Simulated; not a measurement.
# Sb4Eu2I4, PBE: a self-consistent calculation at fixed positions

Program: an electronic-structure code (development build), plane waves with its own PAW datasets. The cell is a known structure type with other elements put in, then strained and with its atoms displaced. It was generated, and needn't be a real material.

## Input

Lengths are in Å, energies in eV and positions fractional. Keys for the starting density, mixing and convergence are left out.

```yaml
crystal:
  lattice:
    - [7.472925, 0.336095, 0.066094]
    - [3.421214, -7.138307, 0.148834]
    - [2.678777, 0.239594, -7.018964]
  atoms:
    - { symbol: Sb, position: [0.154913, 0.016229, 0.632774] }
    - { symbol: Sb, position: [0.930327, 0.937813, 0.323479] }
    - { symbol: Eu, position: [0.168261, 0.740694, 0.976855] }
    - { symbol: Eu, position: [0.853171, 0.320725, 0.993895] }
    - { symbol: Sb, position: [0.669613, 0.949346, 0.140293] }
    - { symbol: Sb, position: [0.300329, 0.996311, 0.856038] }
    - { symbol: I, position: [0.452856, 0.564084, 0.243107] }
    - { symbol: I, position: [0.990663, 0.599393, 0.739037] }
    - { symbol: I, position: [0.569798, 0.37806, 0.691752] }
    - { symbol: I, position: [0.986962, 0.414286, 0.289963] }
kpoints:
  mp_grid: { grid: [3, 3, 3], shift: [0.5, 0.5, 0.0] }
magnetization:
  spin_polarized: false
scf:
  occupations: { method: fermi_dirac }
  lower_state_search: "off"
hamiltonian:
  pseudopotentials: { kind: paw }
  xc: pbe
basis:
  ecutwfc: 420
```

## Result

- Free energy: -73511.2142 eV per cell, -7351.1214 eV per atom (its zero depends on the PAW datasets)
- Energy extrapolated to zero smearing: -73510.4113 eV per cell
- Valence electrons: 162
- k-points at the start of the run: 14
- Spin: not polarised

Electrons near each atom are the smooth valence density's integral over a sphere (radii in Å: Sb 1.40, Eu 1.40, I 1.40). The spheres may overlap, only waves up to 11 Å⁻¹ are summed, and the values aren't ionic charges.

| Atom | Electrons |
|---|---|
| Sb 1 | 13.33 |
| Sb 2 | 13.07 |
| Eu 3 | 14.96 |
| Eu 4 | 14.73 |
| Sb 5 | 12.97 |
| Sb 6 | 13.55 |
| I 7 | 15.13 |
| I 8 | 15.12 |
| I 9 | 15.05 |
| I 10 | 15.09 |

Long-wave Fourier components of the smooth valence density, as its integral over the cell times exp(-iG·r), in electrons:

| h k l | d, Å | Re | Im |
|---|---|---|---|
| 0 1 0 | 7.282 | -6.17 | 6.14 |
| 0 0 1 | 7.040 | 21.8 | 0.29 |
| 1 0 0 | 6.485 | 26.7 | -3.26 |
| 1 1 0 | 6.136 | 24.5 | -7.84 |
| 1 0 1 | 5.846 | 21.0 | 0.41 |
| 1 1 1 | 5.476 | 11.7 | -3.00 |
| 0 1 -1 | 5.148 | -3.66 | 4.56 |
| 0 1 1 | 4.978 | 7.76 | 10.4 |
| 1 0 -1 | 4.129 | -20.5 | 0.46 |
| 1 -1 0 | 4.127 | -17.0 | -16.6 |
| 1 1 -1 | 4.078 | -7.53 | -3.88 |
| 1 -1 1 | 3.988 | 22.6 | -5.39 |
| 1 2 0 | 3.862 | -29.7 | -1.57 |
| 2 1 1 | 3.679 | 10.1 | -17.2 |

This state isn't known to be the ground state.
